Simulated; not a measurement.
# Ga8RuHo2, PBE: a self-consistent calculation at fixed positions

Program: an electronic-structure code (development build), plane waves with its own PAW datasets. The cell is disordered. It was generated, and needn't be a real material.

## Input

Lengths are in Å, energies in eV and positions fractional. Keys for the starting density, mixing and convergence are left out.

```yaml
crystal:
  lattice:
    - [7.429467, 0.0813, 0.413402]
    - [1.196653, 6.28298, -1.169348]
    - [-0.065239, 0.913301, 4.801039]
  atoms:
    - { symbol: Ga, position: [0.785035, 0.790876, 0.65309] }
    - { symbol: Ga, position: [0.326772, 0.974754, 0.968715] }
    - { symbol: Ga, position: [0.337007, 0.546279, 0.201599] }
    - { symbol: Ga, position: [0.122867, 0.59024, 0.634159] }
    - { symbol: Ga, position: [0.614086, 0.723514, 0.09029] }
    - { symbol: Ga, position: [0.384071, 0.312923, 0.772603] }
    - { symbol: Ru, position: [0.022383, 0.2306, 0.804232] }
    - { symbol: Ho, position: [0.991859, 0.826873, 0.142771] }
    - { symbol: Ho, position: [0.609545, 0.172159, 0.259781] }
    - { symbol: Ga, position: [0.684098, 0.439789, 0.724743] }
    - { symbol: Ga, position: [0.459488, 0.758477, 0.559466] }
kpoints:
  mp_grid: { grid: [3, 3, 4], shift: [0.0, 0.0, 0.5] }
magnetization:
  spin_polarized: false
scf:
  occupations: { method: fermi_dirac }
  lower_state_search: "off"
hamiltonian:
  pseudopotentials: { kind: paw }
  xc: pbe
basis:
  ecutwfc: 420
```

## Result

- Free energy: -58775.0917 eV per cell, -5343.1902 eV per atom (its zero depends on the PAW datasets)
- Energy extrapolated to zero smearing: -58774.3616 eV per cell
- Valence electrons: 162
- k-points at the start of the run: 18
- Spin: not polarised

Electrons near each atom are the smooth valence density's integral over a sphere (radii in Å: Ga 1.40, Ru 1.40, Ho 1.40). The spheres may overlap, only waves up to 11 Å⁻¹ are summed, and the values aren't ionic charges.

| Atom | Electrons |
|---|---|
| Ga 1 | 12.20 |
| Ga 2 | 12.17 |
| Ga 3 | 12.23 |
| Ga 4 | 12.12 |
| Ga 5 | 12.32 |
| Ga 6 | 12.25 |
| Ru 7 | 14.78 |
| Ho 8 | 19.01 |
| Ho 9 | 19.00 |
| Ga 10 | 12.19 |
| Ga 11 | 12.24 |

Long-wave Fourier components of the smooth valence density, as its integral over the cell times exp(-iG·r), in electrons:

| h k l | d, Å | Re | Im |
|---|---|---|---|
| 1 0 0 | 7.307 | -16.3 | 1.34 |
| 0 1 0 | 6.390 | -4.29 | 17.0 |
| 1 1 0 | 5.321 | 3.51 | 15.1 |
| 0 0 1 | 4.883 | 13.5 | 10.5 |
| 1 -1 0 | 4.423 | 8.01 | -2.56 |
| 1 0 1 | 4.144 | 9.35 | 3.84 |
| 1 0 -1 | 3.980 | -0.43 | -18.9 |
| 0 1 -1 | 3.892 | 1.83 | 13.9 |
| 0 1 1 | 3.868 | 27.8 | -19.8 |
| 2 0 0 | 3.654 | 14.4 | -7.70 |
| 1 1 1 | 3.646 | 31.7 | -25.5 |
| 1 1 -1 | 3.551 | -28.1 | 9.30 |
| 2 1 0 | 3.458 | 3.11 | 7.92 |
| 1 -1 1 | 3.330 | 9.61 | -1.33 |

This state isn't known to be the ground state.
